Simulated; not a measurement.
# Bi2Cr2Br2S4, PBEsol with spin-orbit coupling: a self-consistent calculation at fixed positions

Program: an electronic-structure code (development build), plane waves with its own PAW datasets. The cell is a known structure type with other elements put in, at an estimated volume. It was generated, and needn't be a real material.

## Input

Lengths are in Å, energies in eV and positions fractional. Keys for the starting density, mixing and convergence are left out.

```yaml
crystal:
  lattice:
    - [0.0, 3.879323, 0.0]
    - [6.273925, -1.939661, 0.0]
    - [0.173051, 0.0, -9.265441]
  atoms:
    - { symbol: Bi, position: [0.28313, 0.56626, 0.30409] }
    - { symbol: Bi, position: [0.71687, 0.43374, 0.69591] }
    - { symbol: Cr, position: [0.0, 0.0, 0.5] }
    - { symbol: Cr, position: [0.0, 0.0, 0.0] }
    - { symbol: Br, position: [0.63792, 0.27584, 0.0724] }
    - { symbol: Br, position: [0.36208, 0.72416, 0.9276] }
    - { symbol: S, position: [0.9196, 0.8392, 0.2559] }
    - { symbol: S, position: [0.0804, 0.1608, 0.7441] }
    - { symbol: S, position: [0.3567, 0.7134, 0.5534] }
    - { symbol: S, position: [0.6433, 0.2866, 0.4466] }
kpoints:
  mp_grid: { grid: [5, 3, 2], shift: [0.5, 0.0, 0.5] }
magnetization:
  noncollinear: true
  spin_orbit: true
scf:
  occupations: { method: fermi_dirac }
hamiltonian:
  pseudopotentials: { kind: paw_fr }
  xc: pbesol
basis:
  ecutwfc: 420
```

## Result

- Free energy: -40278.1785 eV per cell, -4027.8178 eV per atom (its zero depends on the PAW datasets)
- Energy extrapolated to zero smearing: -40277.8960 eV per cell
- Valence electrons: 96
- k-points at the start of the run: 15
- Spin: spinor wavefunctions, with every site's spin moment under 0.01 μB

Electrons near each atom are the smooth valence density's integral over a sphere (radii in Å: Bi 1.40, Cr 1.40, Br 1.40, S 1.32). The spheres may overlap, only waves up to 11 Å⁻¹ are summed, and the values aren't ionic charges.

| Atom | Electrons |
|---|---|
| Bi 1 | 12.84 |
| Bi 2 | 12.84 |
| Cr 3 | 12.98 |
| Cr 4 | 12.94 |
| Br 5 | 6.03 |
| Br 6 | 6.03 |
| S 7 | 5.32 |
| S 8 | 5.32 |
| S 9 | 5.30 |
| S 10 | 5.30 |

Long-wave Fourier components of the smooth valence density, as its integral over the cell times exp(-iG·r), in electrons:

| h k l | d, Å | Re | Im |
|---|---|---|---|
| 0 0 1 | 9.265 | -8.52 | 0.00 |
| 0 1 0 | 6.273 | 3.29 | 0.00 |
| 0 1 1 | 5.240 | 16.5 | 0.00 |
| 0 1 -1 | 5.150 | -1.78 | 0.00 |
| 0 0 2 | 4.633 | 10.0 | 0.00 |
| 0 1 2 | 3.760 | 21.8 | 0.00 |
| 1 0 0 | 3.706 | 13.8 | 0.00 |
| 1 -1 0 | 3.706 | 13.8 | 0.00 |
| 0 1 -2 | 3.694 | 35.8 | 0.00 |
| 1 -1 -1 | 3.448 | -8.83 | 0.00 |
| 1 0 1 | 3.448 | -8.83 | 0.00 |
| 1 0 -1 | 3.435 | 10.0 | 0.00 |
| 1 -1 1 | 3.435 | 10.0 | 0.00 |
| 0 2 0 | 3.136 | 17.0 | 0.00 |

A later search on this cell and these settings reached a state 325 meV per atom lower, so the state above isn't the ground state.
